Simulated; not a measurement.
# Ca2Na2Pb4, a composed functional: a self-consistent calculation at fixed positions

Program: an electronic-structure code (development build), plane waves with its own PAW datasets. The cell is a known structure type with other elements put in, at an estimated volume. It was generated, and needn't be a real material.

## Input

Lengths are in Å, energies in eV and positions fractional. Keys for the starting density, mixing and convergence are left out.

```yaml
crystal:
  lattice:
    - [4.620873, 0.0, 0.0]
    - [0.0, 4.620873, 0.0]
    - [0.0, 0.0, 11.377616]
  atoms:
    - { symbol: Ca, position: [0.0, 0.5, 0.724] }
    - { symbol: Ca, position: [0.5, 0.0, 0.276] }
    - { symbol: Na, position: [0.0, 0.0, 0.0] }
    - { symbol: Na, position: [0.5, 0.5, 0.0] }
    - { symbol: Pb, position: [0.0, 0.0, 0.5] }
    - { symbol: Pb, position: [0.5, 0.5, 0.5] }
    - { symbol: Pb, position: [0.0, 0.5, 0.1615] }
    - { symbol: Pb, position: [0.5, 0.0, 0.8385] }
kpoints:
  mp_grid: { grid: [4, 4, 2], shift: [0.5, 0.5, 0.5] }
magnetization:
  spin_polarized: false
scf:
  occupations: { method: fermi_dirac }
  lower_state_search: "off"
hamiltonian:
  pseudopotentials: { kind: paw }
  xc: { exchange: { rpbe: 0.43, slater: 0.57 }, correlation: lyp }
basis:
  ecutwfc: 420
```

## Result

- Free energy: -53182.4430 eV per cell, -6647.8054 eV per atom (its zero depends on the PAW datasets)
- Energy extrapolated to zero smearing: -53182.2881 eV per cell
- Valence electrons: 94
- k-points at the start of the run: 3
- Spin: not polarised

Electrons near each atom are the smooth valence density's integral over a sphere (radii in Å: Ca 1.40, Na 1.40, Pb 1.40). The spheres may overlap, only waves up to 11 Å⁻¹ are summed, and the values aren't ionic charges.

| Atom | Electrons |
|---|---|
| Ca 1 | 8.37 |
| Ca 2 | 8.37 |
| Na 3 | 8.46 |
| Na 4 | 8.46 |
| Pb 5 | 12.03 |
| Pb 6 | 12.03 |
| Pb 7 | 12.09 |
| Pb 8 | 12.09 |

Long-wave Fourier components of the smooth valence density, as its integral over the cell times exp(-iG·r), in electrons:

| h k l | d, Å | Re | Im |
|---|---|---|---|
| 0 0 1 | 11.378 | 1.82 | 0.00 |
| 0 0 2 | 5.689 | 13.5 | 0.00 |
| 0 1 1 | 4.281 | 0.00 | 3.15 |
| 0 1 -1 | 4.281 | 0.00 | -3.15 |
| 1 0 1 | 4.281 | 0.00 | -3.15 |
| 1 0 -1 | 4.281 | 0.00 | 3.15 |
| 0 0 3 | 3.792 | -16.0 | 0.00 |
| 0 1 2 | 3.587 | 0.00 | 19.9 |
| 0 1 -2 | 3.587 | 0.00 | -19.9 |
| 1 0 2 | 3.587 | 0.00 | -19.9 |
| 1 0 -2 | 3.587 | 0.00 | 19.9 |
| 1 1 0 | 3.268 | 1.97 | 0.00 |
| 1 -1 0 | 3.268 | 1.97 | 0.00 |
| 1 1 1 | 3.140 | -8.44 | 0.00 |

This state isn't known to be the ground state.
